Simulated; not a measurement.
# CrMn2Ca, a composed functional: a self-consistent calculation at fixed positions

Program: an electronic-structure code (development build), plane waves with its own PAW datasets. The cell is a known structure type with other elements put in, at an estimated volume. It was generated, and needn't be a real material.

## Input

Lengths are in Å, energies in eV and positions fractional. Keys for the starting density, mixing and convergence are left out.

```yaml
crystal:
  lattice:
    - [1.743857, 3.020445, 0.0]
    - [-1.743857, 3.020445, 0.0]
    - [0.0, 0.0, 6.075242]
  atoms:
    - { symbol: Cr, position: [0.0, 0.0, 0.0] }
    - { symbol: Mn, position: [0.3333, 0.3334, 0.2247] }
    - { symbol: Mn, position: [0.6667, 0.6666, 0.7753] }
    - { symbol: Ca, position: [0.0, 0.0, 0.5] }
kpoints:
  mp_grid: { grid: [4, 4, 2], shift: [0, 0, 0] }
magnetization:
  spin_polarized: false
scf:
  occupations: { method: fermi_dirac }
hamiltonian:
  pseudopotentials: { kind: paw }
  xc:
    exchange: hjs_pbesol
    correlation: pbesol
    exx: { coeff: 0.298, omega: 0.294 }
basis:
  ecutwfc: 420
```

## Result

The hybrid ran on the mesh above. Its free energy and density were then corrected to a 6×6×3 mesh, by adding the change that a PBEsol run showed between the two meshes.

- Free energy: -12904.5495 eV per cell, -3226.1374 eV per atom (its zero depends on the PAW datasets)
- Valence electrons: 54
- k-points at the start of the run: 14
- Spin: not polarised

Electrons near each atom are the smooth valence density's integral over a sphere (radii in Å: Cr 1.40, Mn 1.40, Ca 1.40). The spheres may overlap, only waves up to 11 Å⁻¹ are summed, and the values aren't ionic charges.

| Atom | Electrons |
|---|---|
| Cr 1 | 13.55 |
| Mn 2 | 14.59 |
| Mn 3 | 14.59 |
| Ca 4 | 9.00 |

Long-wave Fourier components of the smooth valence density, as its integral over the cell times exp(-iG·r), in electrons:

| h k l | d, Å | Re | Im |
|---|---|---|---|
| 0 0 1 | 6.075 | 8.44 | 0.00 |
| 0 0 2 | 3.038 | -5.10 | 0.00 |
| 0 1 0 | 3.020 | 4.66 | 0.00 |
| 1 0 0 | 3.020 | 4.67 | 0.00 |
| 1 1 0 | 3.020 | 4.67 | 0.00 |
| 0 1 1 | 2.705 | -14.6 | 0.00 |
| 0 1 -1 | 2.705 | 18.5 | 0.00 |
| 1 0 1 | 2.705 | -14.6 | 0.00 |
| 1 0 -1 | 2.705 | 18.5 | 0.00 |
| 1 1 1 | 2.705 | 18.5 | 0.00 |
| 1 1 -1 | 2.705 | -14.6 | 0.00 |
| 0 1 2 | 2.142 | 14.1 | 0.00 |
| 0 1 -2 | 2.142 | 22.9 | 0.00 |
| 1 0 2 | 2.142 | 14.1 | 0.00 |

This state isn't known to be the ground state.
